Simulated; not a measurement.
# N6C6FeAg3, a composed functional: a self-consistent calculation at fixed positions

Program: an electronic-structure code (development build), plane waves with its own PAW datasets. The cell is a crystal's, with a point defect. It was generated, and needn't be a real material.

## Input

Lengths are in Å, energies in eV and positions fractional. Keys for the starting density, mixing and convergence are left out.

```yaml
crystal:
  lattice:
    - [6.792733, 0.007885, 0.023125]
    - [-3.389538, 5.858712, -0.022928]
    - [0.025887, -0.014692, 7.503583]
  atoms:
    - { symbol: "N", position: [0.366482, 0.044501, 0.26342] }
    - { symbol: C, position: [0.991102, 0.352235, 0.284627] }
    - { symbol: "N", position: [0.670235, 0.660654, 0.280998] }
    - { symbol: "N", position: [0.993683, 0.654426, 0.729687] }
    - { symbol: "N", position: [0.670943, 0.017091, 0.722805] }
    - { symbol: "N", position: [0.356672, 0.363694, 0.718139] }
    - { symbol: Fe, position: [0.982308, 0.999865, 0.982877] }
    - { symbol: C, position: [0.223969, 0.004057, 0.159745] }
    - { symbol: "N", position: [0.985058, 0.224321, 0.145236] }
    - { symbol: C, position: [0.789107, 0.78979, 0.169999] }
    - { symbol: C, position: [0.991352, 0.777027, 0.851748] }
    - { symbol: C, position: [0.770499, 0.97561, 0.830494] }
    - { symbol: C, position: [0.240128, 0.242025, 0.840175] }
    - { symbol: Ag, position: [0.494421, 0.013425, 0.501718] }
    - { symbol: Ag, position: [0.001418, 0.501205, 0.513109] }
    - { symbol: Ag, position: [0.49539, 0.497731, 0.503891] }
kpoints:
  mp_grid: { grid: [3, 3, 3], shift: [0.0, 0.5, 0.0] }
magnetization:
  spin_polarized: false
scf:
  occupations: { method: fermi_dirac }
  lower_state_search: "off"
hamiltonian:
  pseudopotentials: { kind: paw }
  xc: { exchange: { rpw86: 0.58, pbe: 0.42 }, correlation: pbe }
basis:
  ecutwfc: 420
```

## Result

- Free energy: -31176.6463 eV per cell, -1948.5404 eV per atom (its zero depends on the PAW datasets)
- Energy extrapolated to zero smearing: -31176.5182 eV per cell
- Valence electrons: 127
- k-points at the start of the run: 14
- Spin: not polarised

Electrons near each atom are the smooth valence density's integral over a sphere (radii in Å: N 1.02, C 1.06, Fe 1.40, Ag 1.40). The spheres may overlap, only waves up to 11 Å⁻¹ are summed, and the values aren't ionic charges.

| Atom | Electrons |
|---|---|
| N 1 | 5.35 |
| C 2 | 4.02 |
| N 3 | 5.32 |
| N 4 | 5.25 |
| N 5 | 5.32 |
| N 6 | 5.34 |
| Fe 7 | 17.11 |
| C 8 | 4.51 |
| N 9 | 4.96 |
| C 10 | 4.49 |
| C 11 | 4.40 |
| C 12 | 4.66 |
| C 13 | 4.33 |
| Ag 14 | 18.08 |
| Ag 15 | 18.33 |
| Ag 16 | 18.36 |

Long-wave Fourier components of the smooth valence density, as the integral over the cell of the density times exp(-iG·r), in electrons:

| h k l | d, Å | Re | Im |
|---|---|---|---|
| 0 0 1 | 7.503 | -29.7 | 3.92 |
| 1 0 0 | 5.883 | 5.19 | 2.34 |
| 1 -1 0 | 5.872 | 6.93 | -0.62 |
| 0 1 0 | 5.863 | 5.50 | -2.62 |
| 1 -1 1 | 4.642 | 31.7 | 3.46 |
| 1 0 1 | 4.639 | 34.9 | 4.38 |
| 0 1 -1 | 4.628 | 35.1 | 2.48 |
| 1 0 -1 | 4.621 | 34.6 | -0.09 |
| 0 1 1 | 4.611 | 33.2 | -0.65 |
| 1 -1 -1 | 4.606 | 34.4 | 3.31 |
| 0 0 2 | 3.752 | 27.5 | -2.21 |
| 2 -1 0 | 3.396 | -15.4 | 4.72 |
| 1 1 0 | 3.391 | -15.2 | 5.49 |
| 1 -2 0 | 3.384 | -14.3 | -1.95 |

This state isn't known to be the ground state. Spin polarisation was switched off, and a magnetic state may lie much lower.
